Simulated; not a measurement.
# BiB2, r2SCAN: a self-consistent calculation at fixed positions

Program: an electronic-structure code (development build), plane waves with its own PAW datasets. The cell is a known structure type with other elements put in, at an estimated volume. It was generated, and needn't be a real material.

## Input

Lengths are in Å, energies in eV and positions fractional. Keys for the starting density, mixing and convergence are left out.

```yaml
crystal:
  lattice:
    - [1.807854, 3.131292, 0.0]
    - [-1.807854, 3.131292, 0.0]
    - [0.0, 0.0, 3.862282]
  atoms:
    - { symbol: Bi, position: [0.0, 0.0, 0.0] }
    - { symbol: B, position: [0.3333, 0.3334, 0.5] }
    - { symbol: B, position: [0.6666, 0.6667, 0.5] }
kpoints:
  mp_grid: { grid: [6, 6, 5], shift: [0.0, 0.0, 0.5] }
magnetization:
  spin_polarized: false
scf:
  occupations: { method: fermi_dirac, width: 0.0163 }
  lower_state_search: "off"
hamiltonian:
  pseudopotentials: { kind: paw }
  xc: r2scan
basis:
  ecutwfc: 500
```

## Result

- Free energy: -12720.4461 eV per cell, -4240.1487 eV per atom (its zero depends on the PAW datasets)
- Energy extrapolated to zero smearing: -12720.4448 eV per cell
- Valence electrons: 21
- k-points at the start of the run: 39
- Spin: not polarised

Electrons near each atom are the smooth valence density's integral over a sphere (radii in Å: Bi 1.40, B 1.15). The spheres may overlap, only waves up to 11 Å⁻¹ are summed, and the values aren't ionic charges.

| Atom | Electrons |
|---|---|
| Bi 1 | 12.75 |
| B 2 | 2.53 |
| B 3 | 2.53 |

Long-wave Fourier components of the smooth valence density, as its integral over the cell times exp(-iG·r), in electrons:

| h k l | d, Å | Re | Im |
|---|---|---|---|
| 0 0 1 | 3.862 | 6.15 | 0.00 |
| 0 1 0 | 3.131 | 6.77 | 0.00 |
| 1 0 0 | 3.131 | 6.77 | 0.00 |
| 1 1 0 | 3.131 | 6.77 | 0.00 |
| 0 1 1 | 2.432 | 6.94 | 0.00 |
| 0 1 -1 | 2.432 | 6.94 | 0.00 |
| 1 0 1 | 2.432 | 6.94 | 0.00 |
| 1 0 -1 | 2.432 | 6.94 | 0.00 |
| 1 1 1 | 2.432 | 6.94 | 0.00 |
| 1 1 -1 | 2.432 | 6.94 | 0.00 |
| 0 0 2 | 1.931 | 4.81 | 0.00 |
| 1 -1 0 | 1.808 | 3.94 | 0.00 |
| 1 2 0 | 1.808 | 3.94 | 0.00 |
| 2 1 0 | 1.808 | 3.94 | 0.00 |

This state isn't known to be the ground state.
